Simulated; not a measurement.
# Na8Br8, PBE: a self-consistent calculation at fixed positions

Program: an electronic-structure code (development build), plane waves with its own PAW datasets. The cell is a slab in vacuum. It was generated, and needn't be a real material.

## Input

Lengths are in Å, energies in eV and positions fractional. Keys for the starting density, mixing and convergence are left out.

```yaml
crystal:
  lattice:
    - [4.218664, 0.0, 0.0]
    - [0.041849, -5.977461, 0.0]
    - [0.0, 0.0, 29.657372]
  atoms:
    - { symbol: Na, position: [0.262151, 0.247302, 0.032596] }
    - { symbol: Na, position: [0.744346, 0.771852, 0.104392] }
    - { symbol: Na, position: [0.239031, 0.259094, 0.17721] }
    - { symbol: Na, position: [0.741574, 0.774212, 0.249295] }
    - { symbol: Na, position: [0.234576, 0.262485, 0.316066] }
    - { symbol: Na, position: [0.737172, 0.777658, 0.387283] }
    - { symbol: Na, position: [0.260594, 0.284306, 0.458124] }
    - { symbol: Na, position: [0.744317, 0.776147, 0.524957] }
    - { symbol: Br, position: [0.249048, 0.760366, 0.036987] }
    - { symbol: Br, position: [0.76469, 0.254605, 0.105142] }
    - { symbol: Br, position: [0.257656, 0.766874, 0.172914] }
    - { symbol: Br, position: [0.745296, 0.261602, 0.247177] }
    - { symbol: Br, position: [0.235508, 0.756982, 0.315782] }
    - { symbol: Br, position: [0.728687, 0.280142, 0.384173] }
    - { symbol: Br, position: [0.265981, 0.784834, 0.45698] }
    - { symbol: Br, position: [0.738439, 0.293106, 0.529543] }
kpoints:
  mp_grid: { grid: [4, 3, 1], shift: [0.0, 0.0, 0.0] }
magnetization:
  spin_polarized: false
scf:
  occupations: { method: fermi_dirac }
  lower_state_search: "off"
hamiltonian:
  pseudopotentials: { kind: paw }
  xc: pbe
basis:
  ecutwfc: 420
```

## Result

- Free energy: -34181.0620 eV per cell, -2136.3164 eV per atom (its zero depends on the PAW datasets)
- Energy extrapolated to zero smearing: -34181.0620 eV per cell
- Valence electrons: 128
- k-points at the start of the run: 7
- Spin: not polarised

Electrons near each atom are the smooth valence density's integral over a sphere (radii in Å: Na 1.40, Br 1.40). The spheres may overlap, only waves up to 11 Å⁻¹ are summed, and the values aren't ionic charges.

| Atom | Electrons |
|---|---|
| Na 1 | 8.16 |
| Na 2 | 8.26 |
| Na 3 | 8.22 |
| Na 4 | 8.23 |
| Na 5 | 8.25 |
| Na 6 | 8.23 |
| Na 7 | 8.22 |
| Na 8 | 8.18 |
| Br 9 | 6.09 |
| Br 10 | 6.12 |
| Br 11 | 6.12 |
| Br 12 | 6.13 |
| Br 13 | 6.13 |
| Br 14 | 6.12 |
| Br 15 | 6.13 |
| Br 16 | 6.09 |

Long-wave Fourier components of the smooth valence density, as its integral over the cell times exp(-iG·r), in electrons:

| h k l | d, Å | Re | Im |
|---|---|---|---|
| 0 0 1 | 29.657 | -13.9 | -69.8 |
| 0 0 2 | 14.829 | 13.0 | -4.91 |
| 0 0 3 | 9.886 | -10.5 | -16.8 |
| 0 0 4 | 7.414 | 9.95 | -10.6 |
| 0 1 0 | 5.978 | 1.58 | -0.01 |
| 0 0 5 | 5.931 | -8.79 | -4.96 |
| 0 1 1 | 5.860 | 1.69 | -3.51 |
| 0 1 -1 | 5.860 | 2.23 | -0.65 |
| 0 1 2 | 5.544 | 0.15 | -0.93 |
| 0 1 -2 | 5.544 | -1.04 | 1.61 |
| 0 1 3 | 5.115 | 0.55 | -3.06 |
| 0 1 -3 | 5.115 | -0.24 | -1.69 |
| 0 0 6 | 4.943 | 5.40 | -9.96 |
| 0 1 4 | 4.654 | 1.75 | -2.88 |

This state isn't known to be the ground state.
